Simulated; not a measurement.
# Mg3Sc, PBE: a self-consistent calculation at fixed positions

Program: an electronic-structure code (development build), plane waves with its own PAW datasets. The cell is a known structure type with other elements put in, at an estimated volume. It was generated, and needn't be a real material.

## Input

Lengths are in Å, energies in eV and positions fractional. Keys for the starting density, mixing and convergence are left out.

```yaml
crystal:
  lattice:
    - [4.07473, 0.0, 0.0]
    - [0.0, 4.07473, 0.0]
    - [0.0, 0.0, 4.07473]
  atoms:
    - { symbol: Mg, position: [0.0, 0.5, 0.5] }
    - { symbol: Mg, position: [0.5, 0.0, 0.5] }
    - { symbol: Mg, position: [0.5, 0.5, 0.0] }
    - { symbol: Sc, position: [0.0, 0.0, 0.0] }
kpoints:
  mp_grid: { grid: [5, 5, 5], shift: [0.5, 0.5, 0.5] }
magnetization:
  spin_polarized: false
scf:
  occupations: { method: fermi_dirac }
  lower_state_search: "off"
hamiltonian:
  pseudopotentials: { kind: paw }
  xc: pbe
basis:
  ecutwfc: 420
```

## Result

- Free energy: -7905.9421 eV per cell, -1976.4855 eV per atom (its zero depends on the PAW datasets)
- Energy extrapolated to zero smearing: -7905.8851 eV per cell
- Valence electrons: 41
- k-points at the start of the run: 10
- Spin: not polarised

Electrons near each atom are the smooth valence density's integral over a sphere (radii in Å: Mg 1.40, Sc 1.40). The spheres may overlap, only waves up to 11 Å⁻¹ are summed, and the values aren't ionic charges.

| Atom | Electrons |
|---|---|
| Mg 1 | 9.26 |
| Mg 2 | 9.26 |
| Mg 3 | 9.26 |
| Sc 4 | 9.71 |

Long-wave Fourier components of the smooth valence density, as its integral over the cell times exp(-iG·r), in electrons:

| h k l | d, Å | Re | Im |
|---|---|---|---|
| 0 0 1 | 4.075 | -0.14 | 0.00 |
| 0 1 0 | 4.075 | -0.14 | 0.00 |
| 1 0 0 | 4.075 | -0.14 | 0.00 |
| 0 1 1 | 2.881 | -0.93 | 0.00 |
| 0 1 -1 | 2.881 | -0.93 | 0.00 |
| 1 0 1 | 2.881 | -0.93 | 0.00 |
| 1 0 -1 | 2.881 | -0.93 | 0.00 |
| 1 1 0 | 2.881 | -0.93 | 0.00 |
| 1 -1 0 | 2.881 | -0.93 | 0.00 |
| 1 1 1 | 2.353 | 23.8 | 0.00 |
| 1 1 -1 | 2.353 | 23.8 | 0.00 |
| 1 -1 1 | 2.353 | 23.8 | 0.00 |
| 1 -1 -1 | 2.353 | 23.8 | 0.00 |
| 0 0 2 | 2.037 | 21.7 | 0.00 |

This state isn't known to be the ground state.
